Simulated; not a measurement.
# FeNiCu2S4, PBE with spin-orbit coupling: a self-consistent calculation at fixed positions

Program: an electronic-structure code (development build), plane waves with its own PAW datasets. The cell is a known structure type with other elements put in, at an estimated volume. It was generated, and needn't be a real material.

## Input

Lengths are in Å, energies in eV and positions fractional. Keys for the starting density, mixing and convergence are left out.

```yaml
crystal:
  lattice:
    - [0.0, 5.21451458, 0.0]
    - [5.21451458, 0.0, 0.0]
    - [2.6072568, 2.6072568, -5.12139862]
  atoms:
    - { symbol: Fe, position: [0.0, 0.0, 0.0], spin: 4, spin_axis: [0.0, 1.0, 0.0] }
    - { symbol: Ni, position: [0.5, 0.5, 0.0], spin: 2, spin_axis: [0.0, 1.0, 0.0] }
    - { symbol: Cu, position: [0.25, 0.75, 0.5], spin: 1, spin_axis: [0.0, 1.0, 0.0] }
    - { symbol: Cu, position: [0.75, 0.25, 0.5], spin: 1, spin_axis: [0.0, 1.0, 0.0] }
    - { symbol: S, position: [0.377, 0.377, 0.736] }
    - { symbol: S, position: [0.623, 0.113, 0.264] }
    - { symbol: S, position: [0.887, 0.887, 0.736] }
    - { symbol: S, position: [0.113, 0.623, 0.264] }
kpoints:
  mp_grid: { grid: [4, 4, 4], shift: [0.0, 0.0, 0.0] }
magnetization:
  noncollinear: true
  spin_orbit: true
scf:
  occupations: { method: fermi_dirac }
hamiltonian:
  pseudopotentials: { kind: paw_fr }
  xc: pbe
basis:
  ecutwfc: 420
```

## Result

- Free energy: -27182.3162 eV per cell, -3397.7895 eV per atom (its zero depends on the PAW datasets)
- Energy extrapolated to zero smearing: -27182.2345 eV per cell
- Valence electrons: 96
- k-points at the start of the run: 26
- Spin: spinor wavefunctions
- Total spin moment of the cell: about (0.0, 2.1, 0.0) μB

Electrons near each atom are the smooth valence density's integral over a sphere (radii in Å: Fe 1.40, Ni 1.38, Cu 1.40, S 1.32). The spheres may overlap, only waves up to 11 Å⁻¹ are summed, and the values aren't ionic charges. The spin moments are the program's own, under a smooth weight round each atom that overlaps its neighbours', so an atom can show some of a neighbour's spin and they needn't add up to the total.

| Atom | Electrons | Spin moment (x, y, z), μB |
|---|---|---|
| Fe 1 | 15.71 | 0.00, 2.79, 0.00 |
| Ni 2 | 17.54 | 0.00, -0.83, 0.00 |
| Cu 3 | 19.04 | 0.00, -0.03, 0.00 |
| Cu 4 | 19.04 | 0.00, -0.03, 0.00 |
| S 5 | 5.54 | 0.00, 0.01, 0.00 |
| S 6 | 5.54 | 0.00, 0.01, 0.00 |
| S 7 | 5.54 | 0.00, 0.01, 0.00 |
| S 8 | 5.54 | 0.00, 0.01, 0.00 |

Long-wave Fourier components of the smooth valence density, as its integral over the cell times exp(-iG·r), in electrons:

| h k l | d, Å | Re | Im |
|---|---|---|---|
| 0 0 1 | 5.121 | -5.73 | 0.00 |
| 0 1 0 | 4.647 | -1.81 | 0.00 |
| 1 0 0 | 4.647 | -1.81 | 0.00 |
| 0 1 1 | 4.647 | -1.81 | 0.00 |
| 1 0 1 | 4.647 | -1.81 | 0.00 |
| 1 -1 0 | 3.687 | -4.21 | 0.00 |
| 1 1 1 | 3.687 | -4.21 | 0.00 |
| 1 1 0 | 2.992 | 53.8 | 10.3 |
| 1 1 2 | 2.992 | 53.8 | -10.3 |
| 1 -1 1 | 2.992 | 53.8 | 10.3 |
| 1 -1 -1 | 2.992 | 53.8 | -10.3 |
| 0 1 2 | 2.856 | -2.46 | 0.00 |
| 0 1 -1 | 2.856 | -2.46 | 0.00 |
| 1 0 2 | 2.856 | -2.46 | 0.00 |

This state isn't known to be the ground state.
